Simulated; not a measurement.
# N5P3, Hartree-Fock: a self-consistent calculation at fixed positions

Program: an electronic-structure code (development build), plane waves with its own PAW datasets. The cell is strained, with displaced atoms. It was generated, and needn't be a real material.

## Input

Lengths are in Å, energies in eV and positions fractional. Keys for the starting density, mixing and convergence are left out.

```yaml
crystal:
  lattice:
    - [0.004084, 2.614586, 0.004987]
    - [-0.009482, 0.008398, 4.470015]
    - [6.533262, 1.313152, -2.246383]
  atoms:
    - { symbol: "N", position: [0.134443, 0.970739, 0.805045] }
    - { symbol: "N", position: [0.907949, 0.196738, 0.207527] }
    - { symbol: "N", position: [0.510825, 0.495131, 0.973774] }
    - { symbol: P, position: [0.694703, 0.785934, 0.620777] }
    - { symbol: P, position: [0.338206, 0.096695, 0.33107] }
    - { symbol: P, position: [0.093718, 0.32984, 0.007294] }
    - { symbol: "N", position: [0.838511, 0.899441, 0.428016] }
    - { symbol: "N", position: [0.224019, 0.468048, 0.556773] }
kpoints:
  mp_grid: { grid: [5, 3, 2], shift: [0, 0, 0] }
magnetization:
  spin_polarized: false
scf:
  occupations: { method: fermi_dirac }
hamiltonian:
  pseudopotentials: { kind: paw }
  xc: hf
basis:
  ecutwfc: 420
```

## Result

The hybrid ran on the mesh above. Its free energy and density were then corrected to a 7×4×3 mesh, by adding the change that a PBE run showed between the two meshes.

- Free energy: -4109.6663 eV per cell, -513.7083 eV per atom (its zero depends on the PAW datasets)
- Valence electrons: 40
- k-points at the start of the run: 16
- Spin: not polarised

Electrons near each atom are the smooth valence density's integral over a sphere (radii in Å: N 1.02, P 1.39). The spheres may overlap, only waves up to 11 Å⁻¹ are summed, and the values aren't ionic charges.

| Atom | Electrons |
|---|---|
| N 1 | 5.32 |
| N 2 | 5.57 |
| N 3 | 5.65 |
| P 4 | 6.84 |
| P 5 | 6.83 |
| P 6 | 8.00 |
| N 7 | 5.51 |
| N 8 | 5.16 |

Long-wave Fourier components of the smooth valence density, as its integral over the cell times exp(-iG·r), in electrons:

| h k l | d, Å | Re | Im |
|---|---|---|---|
| 0 0 1 | 6.526 | -1.98 | -0.43 |
| 0 1 -1 | 4.234 | 1.98 | -3.24 |
| 0 1 0 | 4.223 | 1.82 | -2.90 |
| 0 0 2 | 3.263 | 3.57 | 1.89 |
| 0 1 -2 | 3.124 | -7.46 | -3.61 |
| 0 1 1 | 3.111 | -7.63 | -5.77 |
| 1 0 1 | 2.565 | 2.30 | -2.08 |
| 1 0 0 | 2.562 | 3.66 | -1.39 |
| 1 1 0 | 2.261 | 4.07 | 1.37 |
| 0 1 -3 | 2.259 | -7.69 | 6.73 |
| 1 -1 1 | 2.253 | 3.84 | -1.44 |
| 0 1 2 | 2.250 | -8.66 | 6.00 |
| 1 0 2 | 2.244 | -4.51 | -0.38 |
| 1 0 -1 | 2.238 | -6.59 | 0.98 |

This state isn't known to be the ground state.
